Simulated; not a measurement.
# MnTaBa2O6, PBE +U: a self-consistent calculation at fixed positions

Program: an electronic-structure code (development build), plane waves with its own PAW datasets. The cell is a known structure type with other elements put in, at an estimated volume. It was generated, and needn't be a real material.

## Input

Lengths are in Å, energies in eV and positions fractional. Keys for the starting density, mixing and convergence are left out.

```yaml
crystal:
  lattice:
    - [0.0, 4.03051691, 4.03051691]
    - [4.03051691, 0.0, 4.03051691]
    - [4.03051691, 4.03051691, 0.0]
  atoms:
    - { symbol: Mn, position: [0.0, 0.0, 0.0], spin: 4.5 }
    - { symbol: Ta, position: [0.5, 0.5, 0.5] }
    - { symbol: Ba, position: [0.25, 0.25, 0.25] }
    - { symbol: Ba, position: [0.75, 0.75, 0.75] }
    - { symbol: O, position: [0.746866599, 0.253133401, 0.253133401] }
    - { symbol: O, position: [0.253133401, 0.746866599, 0.746866599] }
    - { symbol: O, position: [0.253133401, 0.746866599, 0.253133401] }
    - { symbol: O, position: [0.746866599, 0.253133401, 0.746866599] }
    - { symbol: O, position: [0.253133401, 0.253133401, 0.746866599] }
    - { symbol: O, position: [0.746866599, 0.746866599, 0.253133401] }
kpoints:
  mp_grid: { grid: [4, 4, 4], shift: [0.0, 0.0, 0.0] }
magnetization:
  spin_polarized: true
scf:
  occupations: { method: fermi_dirac, width: 0.0101 }
hamiltonian:
  pseudopotentials: { kind: paw }
  xc: pbe
  hubbard:
    sites: [{ species: Mn, l: d, u_eff: 4.83 }]
    projectors: all-electron-ortho-atomic
basis:
  ecutwfc: 420
```

## Result

- Free energy: -29144.3530 eV per cell, -2914.4353 eV per atom (its zero depends on the PAW datasets)
- Energy extrapolated to zero smearing: -29144.3508 eV per cell
- Valence electrons: 84
- k-points at the start of the run: 8
- Spin: collinear
- Total spin moment of the cell: about 4.0 μB

Electrons near each atom are the smooth valence density's integral over a sphere (radii in Å: Mn 1.40, Ta 1.40, Ba 1.40, O 0.95). The spheres may overlap, only waves up to 11 Å⁻¹ are summed, and the values aren't ionic charges. The spin moments are the program's own, from other spheres that don't overlap.

| Atom | Electrons | Spin moment, μB |
|---|---|---|
| Mn 1 | 14.68 | 3.67 |
| Ta 2 | 11.95 | 0.02 |
| Ba 3 | 7.44 | 0.00 |
| Ba 4 | 7.44 | 0.00 |
| O 5 | 5.74 | -0.04 |
| O 6 | 5.74 | -0.04 |
| O 7 | 5.74 | -0.04 |
| O 8 | 5.74 | -0.04 |
| O 9 | 5.74 | -0.04 |
| O 10 | 5.74 | -0.04 |

Eigenvalues of the Hubbard occupation matrices (spin up; spin down):

- Mn 1 3d: 0.81 0.81 0.99 0.99 0.99; 0.06 0.06 0.06 0.15 0.15

Long-wave Fourier components of the smooth valence density, as its integral over the cell times exp(-iG·r), in electrons:

| h k l | d, Å | Re | Im |
|---|---|---|---|
| 0 0 1 | 4.654 | 2.49 | 0.00 |
| 0 1 0 | 4.654 | 2.49 | 0.00 |
| 1 0 0 | 4.654 | 2.49 | 0.00 |
| 1 1 1 | 4.654 | 2.49 | 0.00 |
| 0 1 1 | 4.030 | 20.0 | 0.00 |
| 1 0 1 | 4.030 | 20.0 | 0.00 |
| 1 1 0 | 4.030 | 20.0 | 0.00 |
| 0 1 -1 | 2.850 | 13.4 | 0.00 |
| 1 0 -1 | 2.850 | 13.4 | 0.00 |
| 1 1 2 | 2.850 | 13.4 | 0.00 |
| 1 -1 0 | 2.850 | 13.4 | 0.00 |
| 1 2 1 | 2.850 | 13.4 | 0.00 |
| 2 1 1 | 2.850 | 13.4 | 0.00 |
| 0 1 2 | 2.430 | 4.17 | 0.00 |

A later search on this cell and these settings reached a state 4.2 meV per atom lower, so the state above isn't the ground state.
